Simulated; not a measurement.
# Cs2Hg2Cl6, PBE: a self-consistent calculation at fixed positions

Program: an electronic-structure code (development build), plane waves with its own PAW datasets. The cell is a slab in vacuum. It was generated, and needn't be a real material.

## Input

Lengths are in Å, energies in eV and positions fractional. Keys for the starting density, mixing and convergence are left out.

```yaml
crystal:
  lattice:
    - [5.460106, 0.0, 0.0]
    - [-0.017697, -5.473124, 0.0]
    - [0.0, 0.0, 19.757576]
  atoms:
    - { symbol: Cs, position: [0.996543, 0.997326, 0.068149] }
    - { symbol: Cs, position: [0.00993, 0.999349, 0.344998] }
    - { symbol: Hg, position: [0.491971, 0.489146, 0.206093] }
    - { symbol: Hg, position: [0.523358, 0.502924, 0.484667] }
    - { symbol: Cl, position: [0.503371, 0.003159, 0.204974] }
    - { symbol: Cl, position: [0.510742, 0.999565, 0.483869] }
    - { symbol: Cl, position: [0.014015, 0.4925, 0.206173] }
    - { symbol: Cl, position: [0.017385, 0.500572, 0.483228] }
    - { symbol: Cl, position: [0.504212, 0.515024, 0.068995] }
    - { symbol: Cl, position: [0.511719, 0.516355, 0.345252] }
kpoints:
  mp_grid: { grid: [4, 4, 1], shift: [0.5, 0.0, 0.0] }
magnetization:
  spin_polarized: false
scf:
  occupations: { method: fermi_dirac }
  lower_state_search: "off"
hamiltonian:
  pseudopotentials: { kind: paw }
  xc: pbe
basis:
  ecutwfc: 420
```

## Result

- Free energy: -45456.4781 eV per cell, -4545.6478 eV per atom (its zero depends on the PAW datasets)
- Energy extrapolated to zero smearing: -45456.4570 eV per cell
- Valence electrons: 100
- k-points at the start of the run: 8
- Spin: not polarised

Electrons near each atom are the smooth valence density's integral over a sphere (radii in Å: Cs 1.40, Hg 1.40, Cl 1.28). The spheres may overlap, only waves up to 11 Å⁻¹ are summed, and the values aren't ionic charges.

| Atom | Electrons |
|---|---|
| Cs 1 | 6.67 |
| Cs 2 | 6.67 |
| Hg 3 | 18.36 |
| Hg 4 | 18.31 |
| Cl 5 | 6.16 |
| Cl 6 | 6.12 |
| Cl 7 | 6.17 |
| Cl 8 | 6.12 |
| Cl 9 | 6.15 |
| Cl 10 | 6.15 |

Long-wave Fourier components of the smooth valence density, as the integral over the cell of the density times exp(-iG·r), in electrons:

| h k l | d, Å | Re | Im |
|---|---|---|---|
| 0 0 1 | 19.758 | -18.9 | -55.0 |
| 0 0 2 | 9.879 | 8.29 | -8.24 |
| 0 0 3 | 6.586 | -34.7 | -4.01 |
| 0 1 0 | 5.473 | -33.1 | 0.08 |
| 1 0 0 | 5.460 | -33.0 | 1.31 |
| 0 1 1 | 5.274 | 11.4 | 16.8 |
| 0 1 -1 | 5.274 | 12.7 | -17.9 |
| 1 0 1 | 5.263 | 11.0 | 15.0 |
| 1 0 -1 | 5.263 | 12.6 | -19.6 |
| 0 0 4 | 4.939 | 27.5 | 16.2 |
| 0 1 2 | 4.787 | -2.95 | 7.06 |
| 0 1 -2 | 4.787 | -1.12 | -3.54 |
| 1 0 2 | 4.779 | -2.83 | 8.83 |
| 1 0 -2 | 4.779 | -1.08 | -2.31 |

This state isn't known to be the ground state.
